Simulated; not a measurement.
# Sn2S4, a composed functional: a self-consistent calculation at fixed positions

Program: an electronic-structure code (development build), plane waves with its own PAW datasets. The cell is strained, with displaced atoms. It was generated, and needn't be a real material.

## Input

Lengths are in Å, energies in eV and positions fractional. Keys for the starting density, mixing and convergence are left out.

```yaml
crystal:
  lattice:
    - [5.35712, 2.970371, 0.051651]
    - [-1.863878, 3.105768, -0.012789]
    - [3.659694, -0.061843, 5.300566]
  atoms:
    - { symbol: Sn, position: [0.967468, 0.975323, 0.030242] }
    - { symbol: Sn, position: [0.532978, 0.397138, 0.968255] }
    - { symbol: S, position: [0.197879, 0.106312, 0.268751] }
    - { symbol: S, position: [0.718218, 0.523176, 0.284543] }
    - { symbol: S, position: [0.31697, 0.324448, 0.717513] }
    - { symbol: S, position: [0.820324, 0.818312, 0.722144] }
kpoints:
  mp_grid: { grid: [4, 5, 4], shift: [0.0, 0.5, 0.0] }
magnetization:
  spin_polarized: false
scf:
  occupations: { method: fermi_dirac }
  lower_state_search: "off"
hamiltonian:
  pseudopotentials: { kind: paw }
  xc: { exchange: { b88: 0.75, slater: 0.25 }, correlation: pbe }
basis:
  ecutwfc: 420
```

## Result

- Free energy: -15547.4090 eV per cell, -2591.2348 eV per atom (its zero depends on the PAW datasets)
- Energy extrapolated to zero smearing: -15547.4069 eV per cell
- Valence electrons: 52
- k-points at the start of the run: 42
- Spin: not polarised

Electrons near each atom are the smooth valence density's integral over a sphere (radii in Å: Sn 1.40, S 1.32). The spheres may overlap, only waves up to 11 Å⁻¹ are summed, and the values aren't ionic charges.

| Atom | Electrons |
|---|---|
| Sn 1 | 12.57 |
| Sn 2 | 12.40 |
| S 3 | 5.33 |
| S 4 | 5.52 |
| S 5 | 5.29 |
| S 6 | 5.45 |

Long-wave Fourier components of the smooth valence density, as its integral over the cell times exp(-iG·r), in electrons:

| h k l | d, Å | Re | Im |
|---|---|---|---|
| 1 0 1 | 5.332 | 0.20 | -0.58 |
| 0 0 1 | 5.268 | 18.9 | 0.07 |
| 1 0 0 | 5.254 | 0.65 | 4.56 |
| 0 1 -1 | 3.431 | 2.40 | -1.19 |
| 0 1 0 | 3.416 | 0.93 | -5.48 |
| 1 -1 1 | 3.164 | 9.19 | -3.25 |
| 1 1 0 | 3.070 | 11.0 | 5.29 |
| 1 0 2 | 3.069 | -1.06 | -2.95 |
| 2 0 1 | 3.061 | 10.8 | 0.79 |
| 1 0 -1 | 3.024 | 0.03 | 6.53 |
| 1 -1 2 | 2.730 | 8.21 | -3.50 |
| 1 -1 0 | 2.695 | 18.9 | -8.28 |
| 2 0 2 | 2.666 | 22.2 | -1.06 |
| 1 1 1 | 2.656 | 6.36 | 3.60 |

This state isn't known to be the ground state.
